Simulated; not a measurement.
# Mo2O4, a composed functional: a self-consistent calculation at fixed positions

Program: an electronic-structure code (development build), plane waves with its own PAW datasets. The cell is strained, with displaced atoms. It was generated, and needn't be a real material.

## Input

Lengths are in Å, energies in eV and positions fractional. Keys for the starting density, mixing and convergence are left out.

```yaml
crystal:
  lattice:
    - [4.948578, 0.127438, 0.052327]
    - [0.127438, 4.870803, 0.08261]
    - [0.030373, 0.047951, 2.812017]
  atoms:
    - { symbol: Mo, position: [0.000614, 0.99242, 0.005532], spin: 2.0 }
    - { symbol: Mo, position: [0.497222, 0.508246, 0.498216], spin: -2.0 }
    - { symbol: O, position: [0.301343, 0.310835, 0.011479], spin: 0.0 }
    - { symbol: O, position: [0.194508, 0.795798, 0.521228], spin: 0.0 }
    - { symbol: O, position: [0.703451, 0.715934, 0.995298], spin: 0.0 }
    - { symbol: O, position: [0.811845, 0.217498, 0.488389], spin: 0.0 }
kpoints:
  mp_grid: { grid: [4, 4, 6], shift: [0, 0, 0] }
magnetization:
  spin_polarized: true
scf:
  occupations: { method: fermi_dirac, width: 0.0263 }
hamiltonian:
  pseudopotentials: { kind: paw }
  xc: { preset: r2scan0, exx: 0.272 }
basis:
  ecutwfc: 500
```

## Result

- Free energy: -12205.9107 eV per cell, -2034.3185 eV per atom (its zero depends on the PAW datasets)
- Energy extrapolated to zero smearing: -12205.9107 eV per cell
- Valence electrons: 52
- k-points at the start of the run: 52
- Spin: collinear
- Total spin moment of the cell: about 0.0 μB

Electrons near each atom are the smooth valence density's integral over a sphere (radii in Å: Mo 1.40, O 0.95). The spheres may overlap, only waves up to 11 Å⁻¹ are summed, and the values aren't ionic charges. The spin moments are the program's own, from other spheres that don't overlap.

| Atom | Electrons | Spin moment, μB |
|---|---|---|
| Mo 1 | 13.22 | 0.94 |
| Mo 2 | 13.11 | -0.99 |
| O 3 | 5.82 | -0.06 |
| O 4 | 5.94 | 0.04 |
| O 5 | 5.82 | -0.03 |
| O 6 | 5.87 | 0.05 |

Long-wave Fourier components of the smooth valence density, as the integral over the cell of the density times exp(-iG·r), in electrons:

| h k l | d, Å | Re | Im |
|---|---|---|---|
| 1 0 0 | 4.943 | 0.59 | -0.23 |
| 0 1 0 | 4.864 | -0.52 | 1.19 |
| 1 1 0 | 3.559 | 19.1 | 0.30 |
| 1 -1 0 | 3.381 | 18.4 | 0.66 |
| 0 0 1 | 2.810 | 0.03 | -0.25 |
| 2 0 0 | 2.471 | 0.12 | 0.60 |
| 0 1 1 | 2.469 | 6.68 | 0.30 |
| 1 0 1 | 2.464 | 7.20 | 0.16 |
| 0 2 0 | 2.432 | -1.06 | 1.60 |
| 1 0 -1 | 2.422 | 6.28 | 0.18 |
| 0 1 -1 | 2.399 | 8.61 | 0.24 |
| 2 1 0 | 2.250 | 8.80 | -0.65 |
| 1 1 1 | 2.248 | -12.6 | 1.51 |
| 1 2 0 | 2.228 | 6.35 | -0.15 |

This state isn't known to be the ground state.
